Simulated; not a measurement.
# Bi4I2O8Lu2Ge8Ba4, a composed functional: a self-consistent calculation at fixed positions

Program: an electronic-structure code (development build), plane waves with its own PAW datasets. The cell is a stack of two films. It was generated, and needn't be a real material.

## Input

Lengths are in Å, energies in eV and positions fractional. Keys for the starting density, mixing and convergence are left out.

```yaml
crystal:
  lattice:
    - [4.017988, 0.010572, 0.007056]
    - [0.530839, -9.889645, 0.018153]
    - [0.026896, -0.026728, 15.42414]
  atoms:
    - { symbol: Bi, position: [0.607619, 0.716111, 0.063834] }
    - { symbol: Bi, position: [0.592387, 0.700674, 0.29578] }
    - { symbol: Bi, position: [0.62645, 0.218394, 0.060806] }
    - { symbol: Bi, position: [0.599067, 0.232198, 0.303316] }
    - { symbol: I, position: [0.040623, 0.473729, 0.182195] }
    - { symbol: I, position: [0.059468, 0.471718, 0.422042] }
    - { symbol: O, position: [0.606017, 0.820067, 0.166222] }
    - { symbol: O, position: [0.644917, 0.831449, 0.422817] }
    - { symbol: O, position: [0.06045, 0.826907, 0.057175] }
    - { symbol: O, position: [0.064676, 0.817289, 0.299418] }
    - { symbol: O, position: [0.561513, 0.107399, 0.192591] }
    - { symbol: O, position: [0.617191, 0.10024, 0.41523] }
    - { symbol: O, position: [0.077178, 0.112936, 0.062866] }
    - { symbol: O, position: [0.082314, 0.097347, 0.308231] }
    - { symbol: Lu, position: [0.090426, 0.974475, 0.178404] }
    - { symbol: Lu, position: [0.076822, 0.978348, 0.416919] }
    - { symbol: Ge, position: [0.749675, 0.875059, 0.576251] }
    - { symbol: Ge, position: [0.644093, 0.045091, 0.824173] }
    - { symbol: Ge, position: [0.099705, 0.542544, 0.938867] }
    - { symbol: Ge, position: [0.214072, 0.383131, 0.6769] }
    - { symbol: Ge, position: [0.208325, 0.16734, 0.941465] }
    - { symbol: Ge, position: [0.128556, 0.761789, 0.686689] }
    - { symbol: Ge, position: [0.60626, 0.251319, 0.581418] }
    - { symbol: Ge, position: [0.753604, 0.688302, 0.813971] }
    - { symbol: Ba, position: [0.219998, 0.865765, 0.907461] }
    - { symbol: Ba, position: [0.147968, 0.081005, 0.664362] }
    - { symbol: Ba, position: [0.665645, 0.587677, 0.607332] }
    - { symbol: Ba, position: [0.736431, 0.36576, 0.84758] }
kpoints:
  mp_grid: { grid: [5, 2, 2], shift: [0.0, 0.5, 0.0] }
magnetization:
  spin_polarized: false
scf:
  occupations: { method: fermi_dirac }
  lower_state_search: "off"
hamiltonian:
  pseudopotentials: { kind: paw }
  xc: { exchange: { rpw86: 0.24, pbe: 0.76 }, correlation: lyp }
basis:
  ecutwfc: 420
```

## Result

- Free energy: -156931.8333 eV per cell, -5604.7083 eV per atom (its zero depends on the PAW datasets)
- Energy extrapolated to zero smearing: -156931.6266 eV per cell
- Valence electrons: 344
- k-points at the start of the run: 10
- Spin: not polarised

Electrons near each atom are the smooth valence density's integral over a sphere (radii in Å: Bi 1.40, I 1.40, O 0.95, Lu 1.40, Ge 1.40, Ba 1.40). The spheres may overlap, only waves up to 11 Å⁻¹ are summed, and the values aren't ionic charges.

| Atom | Electrons |
|---|---|
| Bi 1 | 13.10 |
| Bi 2 | 12.62 |
| Bi 3 | 12.97 |
| Bi 4 | 12.76 |
| I 5 | 15.15 |
| I 6 | 15.14 |
| O 7 | 5.82 |
| O 8 | 5.55 |
| O 9 | 5.70 |
| O 10 | 5.65 |
| O 11 | 5.71 |
| O 12 | 5.66 |
| O 13 | 5.77 |
| O 14 | 5.74 |
| Lu 15 | 22.81 |
| Lu 16 | 23.04 |
| Ge 17 | 12.87 |
| Ge 18 | 12.90 |
| Ge 19 | 12.84 |
| Ge 20 | 12.99 |
| Ge 21 | 13.16 |
| Ge 22 | 13.02 |
| Ge 23 | 12.81 |
| Ge 24 | 12.87 |
| Ba 25 | 7.62 |
| Ba 26 | 7.57 |
| Ba 27 | 7.54 |
| Ba 28 | 7.55 |

Long-wave Fourier components of the smooth valence density, as its integral over the cell times exp(-iG·r), in electrons:

| h k l | d, Å | Re | Im |
|---|---|---|---|
| 0 0 1 | 15.424 | 3.97 | -27.8 |
| 0 1 0 | 9.891 | 43.8 | 8.99 |
| 0 1 1 | 8.339 | -4.28 | -27.2 |
| 0 1 -1 | 8.313 | -5.29 | 26.5 |
| 0 0 2 | 7.712 | -10.9 | -3.43 |
| 0 1 2 | 6.092 | 2.80 | -7.82 |
| 0 1 -2 | 6.072 | -0.71 | -13.4 |
| 0 0 3 | 5.141 | 5.19 | 0.32 |
| 0 2 0 | 4.946 | 5.86 | -3.88 |
| 0 2 1 | 4.714 | -14.0 | -54.6 |
| 0 2 -1 | 4.705 | -15.9 | -8.17 |
| 0 1 3 | 4.568 | -4.88 | -22.0 |
| 0 1 -3 | 4.555 | -29.0 | 4.37 |
| 0 2 2 | 4.170 | 22.2 | 21.9 |

This state isn't known to be the ground state.
